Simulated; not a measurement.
# MoB2, r2SCAN: a self-consistent calculation at fixed positions

Program: an electronic-structure code (development build), plane waves with its own PAW datasets. The cell is disordered. It was generated, and needn't be a real material.

## Input

Lengths are in Å, energies in eV and positions fractional. Keys for the starting density, mixing and convergence are left out.

```yaml
crystal:
  lattice:
    - [3.31455, 0.231707, -0.862155]
    - [-0.491202, 3.309036, 0.027678]
    - [0.112205, -0.12957, 2.454906]
  atoms:
    - { symbol: Mo, position: [0.755506, 0.146035, 0.2324] }
    - { symbol: B, position: [0.33838, 0.430123, 0.621081] }
    - { symbol: B, position: [0.172631, 0.861948, 0.843719] }
kpoints:
  mp_grid: { grid: [5, 5, 7], shift: [0.5, 0.5, 0.0] }
magnetization:
  spin_polarized: false
scf:
  occupations: { method: fermi_dirac, width: 0.0324 }
  lower_state_search: "off"
hamiltonian:
  pseudopotentials: { kind: paw }
  xc: r2scan
basis:
  ecutwfc: 500
```

## Result

- Free energy: -5277.2017 eV per cell, -1759.0672 eV per atom (its zero depends on the PAW datasets)
- Energy extrapolated to zero smearing: -5277.1987 eV per cell
- Valence electrons: 20
- k-points at the start of the run: 88
- Spin: not polarised

Electrons near each atom are the smooth valence density's integral over a sphere (radii in Å: Mo 1.40, B 1.15). The spheres may overlap, only waves up to 11 Å⁻¹ are summed, and the values aren't ionic charges.

| Atom | Electrons |
|---|---|
| Mo 1 | 13.60 |
| B 2 | 3.28 |
| B 3 | 3.28 |

Long-wave Fourier components of the smooth valence density, as the integral over the cell of the density times exp(-iG·r), in electrons:

| h k l | d, Å | Re | Im |
|---|---|---|---|
| 1 0 0 | 3.342 | 0.20 | 5.81 |
| 0 1 0 | 3.328 | 4.83 | -6.32 |
| 1 -1 0 | 2.472 | -4.26 | 3.50 |
| 0 0 1 | 2.400 | 0.48 | -4.33 |
| 1 1 0 | 2.259 | 5.32 | 3.79 |
| 1 0 -1 | 2.185 | -5.54 | 0.81 |
| 0 1 -1 | 2.013 | 4.50 | 2.72 |
| 0 1 1 | 1.886 | -2.54 | -2.43 |
| 1 1 -1 | 1.829 | -1.40 | 2.51 |
| 1 -1 -1 | 1.823 | -2.90 | -2.83 |
| 1 0 1 | 1.777 | 3.82 | 0.29 |
| 2 0 0 | 1.671 | -3.03 | 0.21 |
| 0 2 0 | 1.664 | -0.71 | -2.64 |
| 1 -1 1 | 1.636 | 1.42 | 2.18 |

This state isn't known to be the ground state.
